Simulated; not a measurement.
# HgTi, PBE: a self-consistent calculation at fixed positions

Program: an electronic-structure code (development build), plane waves with its own PAW datasets. The cell is a slab in vacuum. It was generated, and needn't be a real material.

## Input

Lengths are in Å, energies in eV and positions fractional. Keys for the starting density, mixing and convergence are left out.

```yaml
crystal:
  lattice:
    - [2.94901, 0.0, 0.0]
    - [0.173788, 3.841721, 0.0]
    - [0.0, 0.0, 13.263833]
  atoms:
    - { symbol: Hg, position: [0.986439, 0.972647, 0.169939] }
    - { symbol: Ti, position: [0.498591, 0.507996, 0.055553] }
kpoints:
  mp_grid: { grid: [6, 5, 1], shift: [0.0, 0.5, 0.0] }
magnetization:
  spin_polarized: false
scf:
  occupations: { method: fermi_dirac }
  lower_state_search: "off"
hamiltonian:
  pseudopotentials: { kind: paw }
  xc: pbe
basis:
  ecutwfc: 420
```

## Result

- Free energy: -16311.0222 eV per cell, -8155.5111 eV per atom (its zero depends on the PAW datasets)
- Energy extrapolated to zero smearing: -16310.9586 eV per cell
- Valence electrons: 32
- k-points at the start of the run: 16
- Spin: not polarised

Electrons near each atom are the smooth valence density's integral over a sphere (radii in Å: Hg 1.40, Ti 1.40). The spheres may overlap, only waves up to 11 Å⁻¹ are summed, and the values aren't ionic charges.

| Atom | Electrons |
|---|---|
| Hg 1 | 18.65 |
| Ti 2 | 10.61 |

Long-wave Fourier components of the smooth valence density, as its integral over the cell times exp(-iG·r), in electrons:

| h k l | d, Å | Re | Im |
|---|---|---|---|
| 0 0 1 | 13.264 | 20.3 | -21.0 |
| 0 0 2 | 6.632 | -1.54 | -22.0 |
| 0 0 3 | 4.421 | -11.3 | -7.13 |
| 0 1 0 | 3.842 | 6.08 | 2.97 |
| 0 1 1 | 3.690 | 1.45 | -7.91 |
| 0 1 -1 | 3.690 | -3.20 | 11.1 |
| 0 1 2 | 3.324 | -10.7 | -7.07 |
| 0 1 -2 | 3.324 | -15.2 | 5.19 |
| 0 0 4 | 3.316 | -4.50 | 4.36 |
| 1 0 0 | 2.946 | 5.28 | 0.98 |
| 0 1 3 | 2.900 | -15.2 | 5.01 |
| 0 1 -3 | 2.900 | -15.6 | -8.81 |
| 1 0 1 | 2.876 | 0.28 | -7.63 |
| 1 0 -1 | 2.876 | -1.47 | 8.50 |

This state isn't known to be the ground state.
